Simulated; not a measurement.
# Te2Li2Pt2, PBE: a self-consistent calculation at fixed positions

Program: an electronic-structure code (development build), plane waves with its own PAW datasets. The cell is a known structure type with other elements put in, at an estimated volume. It was generated, and needn't be a real material.

## Input

Lengths are in Å, energies in eV and positions fractional. Keys for the starting density, mixing and convergence are left out.

```yaml
crystal:
  lattice:
    - [4.424397, 0.0, 0.0]
    - [0.0, 4.424397, 0.0]
    - [0.0, 0.0, 7.055812]
  atoms:
    - { symbol: Te, position: [0.25, 0.25, 0.2056] }
    - { symbol: Te, position: [0.75, 0.75, 0.7944] }
    - { symbol: Li, position: [0.75, 0.25, 0.0] }
    - { symbol: Li, position: [0.25, 0.75, 0.0] }
    - { symbol: Pt, position: [0.25, 0.25, 0.67] }
    - { symbol: Pt, position: [0.75, 0.75, 0.33] }
kpoints:
  mp_grid: { grid: [4, 4, 3], shift: [0.0, 0.0, 0.5] }
magnetization:
  spin_polarized: false
scf:
  occupations: { method: fermi_dirac }
  lower_state_search: "off"
hamiltonian:
  pseudopotentials: { kind: paw }
  xc: pbe
basis:
  ecutwfc: 420
```

## Result

- Free energy: -39414.1931 eV per cell, -6569.0322 eV per atom (its zero depends on the PAW datasets)
- Energy extrapolated to zero smearing: -39414.0887 eV per cell
- Valence electrons: 74
- k-points at the start of the run: 12
- Spin: not polarised

Electrons near each atom are the smooth valence density's integral over a sphere (radii in Å: Te 1.40, Li 1.40, Pt 1.40). The spheres may overlap, only waves up to 11 Å⁻¹ are summed, and the values aren't ionic charges.

| Atom | Electrons |
|---|---|
| Te 1 | 14.00 |
| Te 2 | 14.00 |
| Li 3 | 2.92 |
| Li 4 | 2.92 |
| Pt 5 | 16.53 |
| Pt 6 | 16.53 |

Long-wave Fourier components of the smooth valence density, as its integral over the cell times exp(-iG·r), in electrons:

| h k l | d, Å | Re | Im |
|---|---|---|---|
| 0 0 1 | 7.056 | -2.63 | 0.00 |
| 0 1 1 | 3.748 | 1.38 | 0.00 |
| 0 1 -1 | 3.748 | -1.38 | 0.00 |
| 1 0 1 | 3.748 | 1.38 | 0.00 |
| 1 0 -1 | 3.748 | -1.38 | 0.00 |
| 0 0 2 | 3.528 | -27.3 | 0.00 |
| 1 1 0 | 3.128 | -38.1 | 0.00 |
| 1 -1 0 | 3.128 | 38.1 | 0.00 |
| 1 1 1 | 2.860 | 8.51 | 0.00 |
| 1 1 -1 | 2.860 | 8.51 | 0.00 |
| 1 -1 1 | 2.860 | -8.51 | 0.00 |
| 1 -1 -1 | 2.860 | -8.51 | 0.00 |
| 0 1 2 | 2.758 | -26.0 | 0.00 |
| 0 1 -2 | 2.758 | 26.0 | 0.00 |

This state isn't known to be the ground state.
